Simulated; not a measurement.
# Nb6Eu2, r2SCAN: a self-consistent calculation at fixed positions

Program: an electronic-structure code (development build), plane waves with its own PAW datasets. The cell is a known structure type with other elements put in, then strained and with its atoms displaced. It was generated, and needn't be a real material.

## Input

Lengths are in Å, energies in eV and positions fractional. Keys for the starting density, mixing and convergence are left out.

```yaml
crystal:
  lattice:
    - [5.563611, 0.059319, 0.014393]
    - [0.059319, 5.556607, 0.006474]
    - [0.014393, 0.006474, 5.522152]
  atoms:
    - { symbol: Nb, position: [0.240409, 0.011404, 0.487767] }
    - { symbol: Nb, position: [0.506942, 0.737555, 0.989817] }
    - { symbol: Nb, position: [0.748576, 0.00737, 0.502361] }
    - { symbol: Nb, position: [0.497935, 0.258553, 0.005586] }
    - { symbol: Nb, position: [0.019908, 0.489665, 0.743285] }
    - { symbol: Nb, position: [0.989528, 0.496941, 0.252178] }
    - { symbol: Eu, position: [0.016826, 0.000554, 0.994643] }
    - { symbol: Eu, position: [0.500694, 0.495558, 0.504896] }
kpoints:
  mp_grid: { grid: [3, 3, 3], shift: [0.0, 0.5, 0.0] }
magnetization:
  spin_polarized: true
scf:
  occupations: { method: fermi_dirac }
hamiltonian:
  pseudopotentials: { kind: paw }
  xc: r2scan
basis:
  ecutwfc: 500
```

## Result

- Free energy: -44936.6966 eV per cell, -5617.0871 eV per atom (its zero depends on the PAW datasets)
- Energy extrapolated to zero smearing: -44936.4719 eV per cell
- Valence electrons: 112
- k-points at the start of the run: 14
- Spin: collinear
- Total spin moment of the cell: about 14.3 μB

Electrons near each atom are the smooth valence density's integral over a sphere (radii in Å: Nb 1.40, Eu 1.40). The spheres may overlap, only waves up to 11 Å⁻¹ are summed, and the values aren't ionic charges. The spin moments are the program's own, from other spheres that don't overlap.

| Atom | Electrons | Spin moment, μB |
|---|---|---|
| Nb 1 | 11.28 | 0.04 |
| Nb 2 | 11.27 | 0.07 |
| Nb 3 | 11.26 | 0.03 |
| Nb 4 | 11.28 | 0.06 |
| Nb 5 | 11.29 | 0.02 |
| Nb 6 | 11.27 | 0.04 |
| Eu 7 | 15.11 | 6.64 |
| Eu 8 | 15.14 | 6.62 |

Long-wave Fourier components of the smooth valence density, as its integral over the cell times exp(-iG·r), in electrons:

| h k l | d, Å | Re | Im |
|---|---|---|---|
| 1 0 0 | 5.563 | 0.38 | -1.71 |
| 0 1 0 | 5.556 | -1.42 | -2.62 |
| 0 0 1 | 5.522 | -0.60 | 0.54 |
| 1 1 0 | 3.974 | 7.23 | -1.26 |
| 1 0 1 | 3.929 | 6.20 | -1.35 |
| 0 1 1 | 3.921 | 5.19 | 0.81 |
| 0 1 -1 | 3.912 | 6.18 | 1.83 |
| 1 0 -1 | 3.909 | 4.46 | -0.72 |
| 1 -1 0 | 3.890 | 8.74 | -0.33 |
| 1 1 1 | 3.233 | -0.25 | -0.70 |
| 1 1 -1 | 3.217 | 1.70 | -2.03 |
| 1 -1 1 | 3.183 | -1.84 | -0.14 |
| 1 -1 -1 | 3.177 | 4.18 | -1.62 |
| 2 0 0 | 2.781 | 30.0 | -3.91 |

This state isn't known to be the ground state.
